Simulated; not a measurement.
# Pt2CaS2, PBE: a self-consistent calculation at fixed positions

Program: an electronic-structure code (development build), plane waves with its own PAW datasets. The cell is a known structure type with other elements put in, at an estimated volume. It was generated, and needn't be a real material.

## Input

Lengths are in Å, energies in eV and positions fractional. Keys for the starting density, mixing and convergence are left out.

```yaml
crystal:
  lattice:
    - [1.973037, 3.4174, 0.0]
    - [-1.973037, 3.4174, 0.0]
    - [0.0, 0.0, 6.533055]
  atoms:
    - { symbol: Pt, position: [0.3333, 0.3334, 0.37649] }
    - { symbol: Pt, position: [0.6667, 0.6666, 0.62351] }
    - { symbol: Ca, position: [0.0, 0.0, 0.0] }
    - { symbol: S, position: [0.3333, 0.3334, 0.7463] }
    - { symbol: S, position: [0.6667, 0.6666, 0.2537] }
kpoints:
  mp_grid: { grid: [5, 5, 3], shift: [0.0, 0.0, 0.0] }
magnetization:
  spin_polarized: false
scf:
  occupations: { method: fermi_dirac, width: 0.0138 }
  lower_state_search: "off"
hamiltonian:
  pseudopotentials: { kind: paw }
  xc: pbe
basis:
  ecutwfc: 420
```

## Result

- Free energy: -28669.5057 eV per cell, -5733.9011 eV per atom (its zero depends on the PAW datasets)
- Energy extrapolated to zero smearing: -28669.5020 eV per cell
- Valence electrons: 58
- k-points at the start of the run: 24
- Spin: not polarised

Electrons near each atom are the smooth valence density's integral over a sphere (radii in Å: Pt 1.40, Ca 1.40, S 1.32). The spheres may overlap, only waves up to 11 Å⁻¹ are summed, and the values aren't ionic charges.

| Atom | Electrons |
|---|---|
| Pt 1 | 17.19 |
| Pt 2 | 17.19 |
| Ca 3 | 8.56 |
| S 4 | 5.66 |
| S 5 | 5.66 |

Long-wave Fourier components of the smooth valence density, as its integral over the cell times exp(-iG·r), in electrons:

| h k l | d, Å | Re | Im |
|---|---|---|---|
| 0 0 1 | 6.533 | -14.6 | 0.00 |
| 0 1 0 | 3.417 | -9.00 | 0.00 |
| 1 0 0 | 3.417 | -8.98 | 0.00 |
| 1 1 0 | 3.417 | -8.98 | 0.00 |
| 0 0 2 | 3.267 | 0.53 | 0.00 |
| 0 1 1 | 3.028 | 4.68 | 0.00 |
| 0 1 -1 | 3.028 | 22.2 | 0.00 |
| 1 0 1 | 3.028 | 4.67 | 0.00 |
| 1 0 -1 | 3.028 | 22.2 | 0.00 |
| 1 1 1 | 3.028 | 22.2 | 0.00 |
| 1 1 -1 | 3.028 | 4.67 | 0.00 |
| 0 1 2 | 2.361 | 20.1 | 0.00 |
| 0 1 -2 | 2.361 | -8.49 | 0.00 |
| 1 0 2 | 2.361 | 20.1 | 0.00 |

This state isn't known to be the ground state.
